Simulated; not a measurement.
# WF4, r2SCAN: a self-consistent calculation at fixed positions

Program: an electronic-structure code (development build), plane waves with its own PAW datasets. The system is an isolated atom, molecule or cluster in a periodic box.

## Input

Lengths are in Å, energies in eV and positions fractional. Keys for the starting density, mixing and convergence are left out.

```yaml
crystal:
  lattice:
    - [11.864476, 0.0, 0.0]
    - [0.0, 11.776156, 0.0]
    - [0.0, 0.0, 11.830233]
  atoms:
    - { symbol: W, position: [0.495099134, 0.4907608, 0.48438755] }
    - { symbol: F, position: [0.617333209, 0.385536728, 0.558786613] }
    - { symbol: F, position: [0.405943167, 0.574951331, 0.616225585] }
    - { symbol: F, position: [0.382666791, 0.400089278, 0.385989636] }
    - { symbol: F, position: [0.568467283, 0.614463272, 0.383774415] }
kpoints:
  mp_grid: { grid: [1, 1, 1], shift: [0.0, 0.0, 0.0] }
magnetization:
  spin_polarized: false
scf:
  occupations: { method: fermi_dirac }
  lower_state_search: "off"
hamiltonian:
  pseudopotentials: { kind: paw }
  xc: r2scan
basis:
  ecutwfc: 500
```

## Result

- Free energy: -13631.9226 eV per cell, -2726.3845 eV per atom (its zero depends on the PAW datasets)
- Energy extrapolated to zero smearing: -13631.7842 eV per cell
- Valence electrons: 42
- k-points at the start of the run: 1
- Spin: not polarised

Electrons near each atom are the smooth valence density's integral over a sphere (radii in Å: W 1.40, F 0.96). The spheres may overlap, only waves up to 11 Å⁻¹ are summed, and the values aren't ionic charges.

| Atom | Electrons |
|---|---|
| W 1 | 11.87 |
| F 2 | 6.61 |
| F 3 | 6.60 |
| F 4 | 6.62 |
| F 5 | 6.62 |

Long-wave Fourier components of the smooth valence density, as its integral over the cell times exp(-iG·r), in electrons:

| h k l | d, Å | Re | Im |
|---|---|---|---|
| 1 0 0 | 11.864 | -35.3 | -1.38 |
| 0 0 1 | 11.830 | -34.9 | -3.30 |
| 0 1 0 | 11.776 | -35.2 | -1.66 |
| 1 0 1 | 8.377 | 29.3 | 3.29 |
| 1 0 -1 | 8.377 | 29.8 | -2.79 |
| 1 1 0 | 8.358 | 30.0 | 2.22 |
| 1 -1 0 | 8.358 | 29.7 | 1.61 |
| 0 1 1 | 8.346 | 29.3 | 4.58 |
| 0 1 -1 | 8.346 | 29.6 | -0.03 |
| 1 1 1 | 6.826 | -26.0 | 1.26 |
| 1 1 -1 | 6.826 | -25.7 | -5.05 |
| 1 -1 1 | 6.826 | -24.3 | -7.30 |
| 1 -1 -1 | 6.826 | -24.7 | 7.64 |
| 2 0 0 | 5.932 | 19.1 | 1.81 |

This state isn't known to be the ground state.
